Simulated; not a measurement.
# Br8Ta2, r2SCAN: a self-consistent calculation at fixed positions

Program: an electronic-structure code (development build), plane waves with its own PAW datasets. The cell is a known structure type with other elements put in, then strained and with its atoms displaced. It was generated, and needn't be a real material.

## Input

Lengths are in Å, energies in eV and positions fractional. Keys for the starting density, mixing and convergence are left out.

```yaml
crystal:
  lattice:
    - [-0.045313, 7.021499, -0.004659]
    - [6.094591, -3.550538, 0.162094]
    - [-0.746774, 3.518615, -6.411304]
  atoms:
    - { symbol: Br, position: [0.185301, 0.21786, 0.854024] }
    - { symbol: Br, position: [0.807926, 0.777935, 0.147936] }
    - { symbol: Br, position: [0.287256, 0.759133, 0.188633] }
    - { symbol: Br, position: [0.715485, 0.244686, 0.80625] }
    - { symbol: Br, position: [0.300179, 0.767872, 0.702751] }
    - { symbol: Br, position: [0.227442, 0.256243, 0.321843] }
    - { symbol: Br, position: [0.706809, 0.249229, 0.299056] }
    - { symbol: Br, position: [0.780497, 0.728585, 0.663245] }
    - { symbol: Ta, position: [0.28903, 0.010372, 0.990262] }
    - { symbol: Ta, position: [0.70576, 0.967148, 0.988961] }
kpoints:
  mp_grid: { grid: [3, 3, 3], shift: [0.5, 0.5, 0.0] }
magnetization:
  spin_polarized: false
scf:
  occupations: { method: fermi_dirac }
  lower_state_search: "off"
hamiltonian:
  pseudopotentials: { kind: paw }
  xc: r2scan
basis:
  ecutwfc: 500
```

## Result

- Free energy: -42240.8182 eV per cell, -4224.0818 eV per atom (its zero depends on the PAW datasets)
- Energy extrapolated to zero smearing: -42240.8168 eV per cell
- Valence electrons: 82
- k-points at the start of the run: 14
- Spin: not polarised

Electrons near each atom are the smooth valence density's integral over a sphere (radii in Å: Br 1.40, Ta 1.40). The spheres may overlap, only waves up to 11 Å⁻¹ are summed, and the values aren't ionic charges.

| Atom | Electrons |
|---|---|
| Br 1 | 6.20 |
| Br 2 | 6.20 |
| Br 3 | 6.23 |
| Br 4 | 6.20 |
| Br 5 | 6.36 |
| Br 6 | 6.19 |
| Br 7 | 6.18 |
| Br 8 | 6.19 |
| Ta 9 | 11.43 |
| Ta 10 | 11.23 |

Long-wave Fourier components of the smooth valence density, as its integral over the cell times exp(-iG·r), in electrons:

| h k l | d, Å | Re | Im |
|---|---|---|---|
| 0 0 1 | 6.388 | 23.7 | 1.10 |
| 0 1 0 | 6.015 | 23.2 | 1.26 |
| 1 -1 1 | 5.661 | -1.90 | 0.03 |
| 1 0 0 | 5.604 | -5.03 | 0.06 |
| 1 -1 0 | 5.358 | -2.56 | -0.91 |
| 1 0 1 | 5.314 | -4.90 | -0.88 |
| 0 1 -1 | 4.717 | 21.4 | -0.18 |
| 0 1 1 | 4.105 | 17.0 | 2.33 |
| 1 -1 2 | 3.614 | 2.29 | 0.06 |
| 1 0 -1 | 3.597 | -2.03 | -0.41 |
| 2 -1 1 | 3.510 | -13.7 | 0.21 |
| 1 -2 1 | 3.486 | 1.19 | -0.83 |
| 1 1 0 | 3.448 | -5.46 | -1.55 |
| 1 -1 -1 | 3.381 | -1.60 | 0.99 |

This state isn't known to be the ground state.
